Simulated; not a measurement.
# Br6V2, a composed functional: a self-consistent calculation at fixed positions

Program: an electronic-structure code (development build), plane waves with its own PAW datasets. The cell is a crystal's, with a point defect. It was generated, and needn't be a real material.

## Input

Lengths are in Å, energies in eV and positions fractional. Keys for the starting density, mixing and convergence are left out.

```yaml
crystal:
  lattice:
    - [7.530187, -0.114101, -0.069018]
    - [-3.863908, 6.349994, 0.036953]
    - [-0.039634, 0.001621, 4.243118]
  atoms:
    - { symbol: Br, position: [0.329417, 0.676881, 0.258768] }
    - { symbol: V, position: [0.652373, 0.321466, 0.747638] }
    - { symbol: Br, position: [0.384296, 0.301551, 0.255435] }
    - { symbol: Br, position: [0.086464, 0.399687, 0.743933] }
    - { symbol: Br, position: [0.719222, 0.078872, 0.244641] }
    - { symbol: Br, position: [0.632086, 0.704139, 0.740952] }
    - { symbol: V, position: [0.915159, 0.647077, 0.252703] }
    - { symbol: Br, position: [0.292137, 0.906006, 0.780452] }
kpoints:
  mp_grid: { grid: [3, 3, 4], shift: [0.0, 0.5, 0.0] }
magnetization:
  spin_polarized: false
scf:
  occupations: { method: fermi_dirac }
  lower_state_search: "off"
hamiltonian:
  pseudopotentials: { kind: paw }
  xc: { exchange: r2scan, correlation: pbe }
basis:
  ecutwfc: 500
```

## Result

- Free energy: -22584.4208 eV per cell, -2823.0526 eV per atom (its zero depends on the PAW datasets)
- Energy extrapolated to zero smearing: -22584.2548 eV per cell
- Valence electrons: 68
- k-points at the start of the run: 19
- Spin: not polarised

Electrons near each atom are the smooth valence density's integral over a sphere (radii in Å: Br 1.40, V 1.40). The spheres may overlap, only waves up to 11 Å⁻¹ are summed, and the values aren't ionic charges.

| Atom | Electrons |
|---|---|
| Br 1 | 6.04 |
| V 2 | 11.47 |
| Br 3 | 6.06 |
| Br 4 | 6.01 |
| Br 5 | 6.02 |
| Br 6 | 6.04 |
| V 7 | 11.36 |
| Br 8 | 6.09 |

Long-wave Fourier components of the smooth valence density, as its integral over the cell times exp(-iG·r), in electrons:

| h k l | d, Å | Re | Im |
|---|---|---|---|
| 1 -1 0 | 6.549 | -10.2 | -10.9 |
| 1 0 0 | 6.373 | -5.39 | 7.64 |
| 0 1 0 | 6.291 | -12.6 | 0.96 |
| 0 0 1 | 4.243 | -0.14 | 0.01 |
| 2 -1 0 | 3.763 | 5.77 | -1.88 |
| 1 -2 0 | 3.712 | -0.55 | 3.73 |
| 1 1 0 | 3.616 | -0.55 | 4.54 |
| 1 -1 -1 | 3.587 | -0.95 | 2.49 |
| 1 0 -1 | 3.557 | 2.14 | 7.40 |
| 1 -1 1 | 3.534 | -0.34 | -3.30 |
| 0 1 1 | 3.518 | 11.0 | 0.27 |
| 0 1 -1 | 3.517 | -8.75 | 0.04 |
| 1 0 1 | 3.507 | -2.22 | -8.52 |
| 2 -2 0 | 3.274 | -12.9 | 3.77 |

This state isn't known to be the ground state.
